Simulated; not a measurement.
# Tb2Ir4Ti4, PBE: a self-consistent calculation at fixed positions

Program: an electronic-structure code (development build), plane waves with its own PAW datasets. The cell is a known structure type with other elements put in, at an estimated volume. It was generated, and needn't be a real material.

## Input

Lengths are in Å, energies in eV and positions fractional. Keys for the starting density, mixing and convergence are left out.

```yaml
crystal:
  lattice:
    - [4.15633521, 0.0, 0.0]
    - [0.0, 4.15633521, 0.0]
    - [0.0, 0.0, 9.97581672]
  atoms:
    - { symbol: Tb, position: [0.25, 0.25, 0.7474] }
    - { symbol: Tb, position: [0.75, 0.75, 0.2526] }
    - { symbol: Ir, position: [0.25, 0.25, 0.3724] }
    - { symbol: Ir, position: [0.75, 0.75, 0.6276] }
    - { symbol: Ti, position: [0.75, 0.25, 0.5] }
    - { symbol: Ti, position: [0.25, 0.75, 0.5] }
    - { symbol: Ti, position: [0.25, 0.25, 0.1328] }
    - { symbol: Ti, position: [0.75, 0.75, 0.8672] }
    - { symbol: Ir, position: [0.75, 0.25, 0.0] }
    - { symbol: Ir, position: [0.25, 0.75, 0.0] }
kpoints:
  mp_grid: { grid: [4, 4, 2], shift: [0.5, 0.5, 0.0] }
magnetization:
  spin_polarized: true
scf:
  occupations: { method: fermi_dirac, width: 0.0135 }
hamiltonian:
  pseudopotentials: { kind: paw }
  xc: pbe
basis:
  ecutwfc: 420
```

## Result

- Free energy: -77632.7920 eV per cell, -7763.2792 eV per atom (its zero depends on the PAW datasets)
- Energy extrapolated to zero smearing: -77632.7899 eV per cell
- Valence electrons: 154
- k-points at the start of the run: 6
- Spin: collinear
- Total spin moment of the cell: about 12.3 μB

Electrons near each atom are the smooth valence density's integral over a sphere (radii in Å: Tb 1.40, Ir 1.40, Ti 1.40). The spheres may overlap, only waves up to 11 Å⁻¹ are summed, and the values aren't ionic charges. The spin moments are the program's own, from other spheres that don't overlap.

| Atom | Electrons | Spin moment, μB |
|---|---|---|
| Tb 1 | 16.79 | 5.96 |
| Tb 2 | 16.79 | 5.96 |
| Ir 3 | 16.45 | 0.01 |
| Ir 4 | 16.45 | 0.01 |
| Ti 5 | 11.59 | -0.01 |
| Ti 6 | 11.59 | -0.01 |
| Ti 7 | 11.65 | 0.03 |
| Ti 8 | 11.65 | 0.03 |
| Ir 9 | 16.21 | 0.00 |
| Ir 10 | 16.21 | 0.00 |

Long-wave Fourier components of the smooth valence density, as its integral over the cell times exp(-iG·r), in electrons:

| h k l | d, Å | Re | Im |
|---|---|---|---|
| 0 0 1 | 9.976 | 1.74 | 0.00 |
| 0 0 2 | 4.988 | 13.8 | 0.00 |
| 0 1 1 | 3.837 | -3.20 | 0.00 |
| 0 1 -1 | 3.837 | 3.20 | 0.00 |
| 1 0 1 | 3.837 | -3.20 | 0.00 |
| 1 0 -1 | 3.837 | 3.20 | 0.00 |
| 0 0 3 | 3.325 | 10.8 | 0.00 |
| 0 1 2 | 3.193 | 5.07 | 0.00 |
| 0 1 -2 | 3.193 | -5.07 | 0.00 |
| 1 0 2 | 3.193 | 5.07 | 0.00 |
| 1 0 -2 | 3.193 | -5.07 | 0.00 |
| 1 1 0 | 2.939 | -22.6 | 0.00 |
| 1 -1 0 | 2.939 | 22.6 | 0.00 |
| 1 1 1 | 2.819 | 8.77 | 0.00 |

This state isn't known to be the ground state. An open f shell has many self-consistent states, and a run often ends in a higher one.
